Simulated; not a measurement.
# Tm2Ti2Na2O6, revPBE: a self-consistent calculation at fixed positions

Program: an electronic-structure code (development build), plane waves with its own PAW datasets. The cell is a known structure type with other elements put in, at an estimated volume. It was generated, and needn't be a real material.

## Input

Lengths are in Å, energies in eV and positions fractional. Keys for the starting density, mixing and convergence are left out.

```yaml
crystal:
  lattice:
    - [0.0, 3.67006792, 0.0]
    - [6.18273853, -1.83503446, 0.0]
    - [1.84876954, 0.0, -6.60197746]
  atoms:
    - { symbol: Tm, position: [0.65026, 0.30052, 0.91728] }
    - { symbol: Tm, position: [0.34974, 0.69948, 0.08272] }
    - { symbol: Ti, position: [0.00608, 0.01216, 0.22541] }
    - { symbol: Ti, position: [0.99392, 0.98784, 0.77459] }
    - { symbol: Na, position: [0.35744, 0.71488, 0.5652] }
    - { symbol: Na, position: [0.64256, 0.28512, 0.4348] }
    - { symbol: O, position: [0.8345, 0.669, 0.8642] }
    - { symbol: O, position: [0.1655, 0.331, 0.1358] }
    - { symbol: O, position: [0.4941, 0.9882, 0.797] }
    - { symbol: O, position: [0.5059, 0.0118, 0.203] }
    - { symbol: O, position: [0.151, 0.302, 0.7138] }
    - { symbol: O, position: [0.849, 0.698, 0.2862] }
kpoints:
  mp_grid: { grid: [5, 3, 3], shift: [0.0, 0.5, 0.0] }
magnetization:
  spin_polarized: false
scf:
  occupations: { method: fermi_dirac }
  lower_state_search: "off"
hamiltonian:
  pseudopotentials: { kind: paw }
  xc: revpbe
basis:
  ecutwfc: 420
```

## Result

- Free energy: -37247.9818 eV per cell, -3103.9985 eV per atom (its zero depends on the PAW datasets)
- Energy extrapolated to zero smearing: -37247.5879 eV per cell
- Valence electrons: 124
- k-points at the start of the run: 23
- Spin: not polarised

Electrons near each atom are the smooth valence density's integral over a sphere (radii in Å: Tm 1.40, Ti 1.40, Na 1.40, O 0.95). The spheres may overlap, only waves up to 11 Å⁻¹ are summed, and the values aren't ionic charges.

| Atom | Electrons |
|---|---|
| Tm 1 | 21.22 |
| Tm 2 | 21.22 |
| Ti 3 | 12.40 |
| Ti 4 | 12.40 |
| Na 5 | 8.30 |
| Na 6 | 8.30 |
| O 7 | 5.76 |
| O 8 | 5.76 |
| O 9 | 5.90 |
| O 10 | 5.90 |
| O 11 | 5.74 |
| O 12 | 5.74 |

Long-wave Fourier components of the smooth valence density, as its integral over the cell times exp(-iG·r), in electrons:

| h k l | d, Å | Re | Im |
|---|---|---|---|
| 0 0 1 | 6.602 | 32.6 | 0.00 |
| 0 1 0 | 5.954 | 6.33 | 0.00 |
| 0 1 1 | 5.169 | 9.15 | 0.00 |
| 0 1 -1 | 3.926 | -15.7 | 0.00 |
| 1 0 0 | 3.507 | -11.6 | 0.00 |
| 1 -1 0 | 3.507 | -11.6 | 0.00 |
| 0 0 2 | 3.301 | -6.20 | 0.00 |
| 0 1 2 | 3.287 | -2.34 | 0.00 |
| 1 -1 -1 | 3.205 | -15.2 | 0.00 |
| 1 0 1 | 3.205 | -15.2 | 0.00 |
| 0 2 1 | 3.038 | -17.9 | 0.00 |
| 1 0 -1 | 3.000 | 0.44 | 0.00 |
| 1 -1 1 | 3.000 | 0.44 | 0.00 |
| 0 2 0 | 2.977 | -26.1 | 0.00 |

This state isn't known to be the ground state.
